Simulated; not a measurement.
# YGa, PBE: a self-consistent calculation at fixed positions

Program: an electronic-structure code (development build), plane waves with its own PAW datasets. The cell is a known structure type with other elements put in, then strained and with its atoms displaced. It was generated, and needn't be a real material.

## Input

Lengths are in Å, energies in eV and positions fractional. Keys for the starting density, mixing and convergence are left out.

```yaml
crystal:
  lattice:
    - [-0.176916, 2.786001, 2.813001]
    - [2.647238, -0.058284, 2.694369]
    - [2.496102, 2.516233, 0.092852]
  atoms:
    - { symbol: "Y", position: [0.03178, 0.955914, 0.037148] }
    - { symbol: Ga, position: [0.482012, 0.450044, 0.552974] }
kpoints:
  mp_grid: { grid: [5, 6, 6], shift: [0.5, 0.5, 0.5] }
magnetization:
  spin_polarized: false
scf:
  occupations: { method: fermi_dirac }
  lower_state_search: "off"
hamiltonian:
  pseudopotentials: { kind: paw }
  xc: pbe
basis:
  ecutwfc: 420
```

## Result

- Free energy: -7631.2487 eV per cell, -3815.6243 eV per atom (its zero depends on the PAW datasets)
- Energy extrapolated to zero smearing: -7631.2206 eV per cell
- Valence electrons: 24
- k-points at the start of the run: 90
- Spin: not polarised

Electrons near each atom are the smooth valence density's integral over a sphere (radii in Å: Y 1.40, Ga 1.40). The spheres may overlap, only waves up to 11 Å⁻¹ are summed, and the values aren't ionic charges.

| Atom | Electrons |
|---|---|
| Y 1 | 9.24 |
| Ga 2 | 12.43 |

Long-wave Fourier components of the smooth valence density, as its integral over the cell times exp(-iG·r), in electrons:

| h k l | d, Å | Re | Im |
|---|---|---|---|
| 1 0 0 | 3.313 | -3.72 | -2.27 |
| 0 1 0 | 3.127 | -3.52 | -1.35 |
| 1 1 1 | 3.032 | -3.83 | -1.71 |
| 0 0 1 | 2.896 | -3.52 | 1.76 |
| 1 1 0 | 2.701 | 12.3 | 3.92 |
| 1 0 1 | 2.659 | 12.3 | -3.70 |
| 0 1 1 | 2.645 | 12.9 | 0.02 |
| 1 -1 0 | 2.001 | 9.27 | -2.68 |
| 2 1 1 | 1.973 | 9.26 | 0.43 |
| 1 0 -1 | 1.892 | 8.50 | 2.93 |
| 1 2 1 | 1.888 | 8.56 | 2.91 |
| 0 1 -1 | 1.825 | 7.18 | 5.02 |
| 1 1 2 | 1.770 | 8.11 | -2.31 |
| 2 0 1 | 1.700 | -4.36 | -0.53 |

This state isn't known to be the ground state.
